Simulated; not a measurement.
# Ir4Nd2, r2SCAN: a self-consistent calculation at fixed positions

Program: an electronic-structure code (development build), plane waves with its own PAW datasets. The cell matches entry 1538594 of the Crystallography Open Database, at 1.010 times its volume per atom.

## Input

Lengths are in Å, energies in eV and positions fractional. Keys for the starting density, mixing and convergence are left out.

```yaml
crystal:
  lattice:
    - [0.0, 3.81509415, 3.81509415]
    - [3.81509415, 0.0, 3.81509415]
    - [3.81509415, 3.81509415, 0.0]
  atoms:
    - { symbol: Ir, position: [0.625, 0.625, 0.625], spin: 1.0 }
    - { symbol: Ir, position: [0.125, 0.625, 0.625], spin: 1.0 }
    - { symbol: Ir, position: [0.625, 0.625, 0.125], spin: 1.0 }
    - { symbol: Ir, position: [0.625, 0.125, 0.625], spin: 1.0 }
    - { symbol: Nd, position: [0.0, 0.0, 0.0], spin: 3.0 }
    - { symbol: Nd, position: [0.25, 0.25, 0.25], spin: 3.0 }
kpoints:
  mp_grid: { grid: [4, 4, 4], shift: [0.0, 0.0, 0.0] }
magnetization:
  spin_polarized: true
scf:
  occupations: { method: fermi_dirac, width: 0.0385 }
hamiltonian:
  pseudopotentials: { kind: paw }
  xc: r2scan
basis:
  ecutwfc: 500
```

## Result

- Free energy: -62490.2509 eV per cell, -10415.0418 eV per atom (its zero depends on the PAW datasets)
- Energy extrapolated to zero smearing: -62490.2394 eV per cell
- Valence electrons: 96
- k-points at the start of the run: 36 (the crystal's symmetry wasn't imposed)
- Spin: collinear
- Total spin moment of the cell: about 5.8 μB

Electrons near each atom are the smooth valence density's integral over a sphere (radii in Å: Ir 1.40, Nd 1.40). The spheres may overlap, only waves up to 11 Å⁻¹ are summed, and the values aren't ionic charges. The spin moments are the program's own, from other spheres that don't overlap.

| Atom | Electrons | Spin moment, μB |
|---|---|---|
| Ir 1 | 16.13 | -0.16 |
| Ir 2 | 16.13 | -0.16 |
| Ir 3 | 16.13 | -0.16 |
| Ir 4 | 16.13 | -0.16 |
| Nd 5 | 11.62 | 3.11 |
| Nd 6 | 11.62 | 3.11 |

Long-wave Fourier components of the smooth valence density, as its integral over the cell times exp(-iG·r), in electrons:

| h k l | d, Å | Re | Im |
|---|---|---|---|
| 0 0 1 | 4.405 | -9.12 | 9.13 |
| 0 1 0 | 4.405 | -9.12 | 9.13 |
| 1 0 0 | 4.405 | -9.13 | 9.12 |
| 1 1 1 | 4.405 | -9.13 | -9.12 |
| 0 1 -1 | 2.698 | 11.1 | 0.00 |
| 1 0 -1 | 2.698 | 11.1 | 0.00 |
| 1 1 2 | 2.698 | 11.1 | 0.00 |
| 1 2 1 | 2.698 | 11.1 | 0.00 |
| 1 -1 0 | 2.698 | 11.1 | 0.00 |
| 2 1 1 | 2.698 | 11.1 | 0.00 |
| 0 1 2 | 2.301 | 14.5 | 14.5 |
| 0 2 1 | 2.301 | 14.5 | 14.5 |
| 1 0 2 | 2.301 | 14.5 | 14.5 |
| 1 1 -1 | 2.301 | 14.5 | -14.5 |

This state isn't known to be the ground state. An open f shell has many self-consistent states, and a run often ends in a higher one.
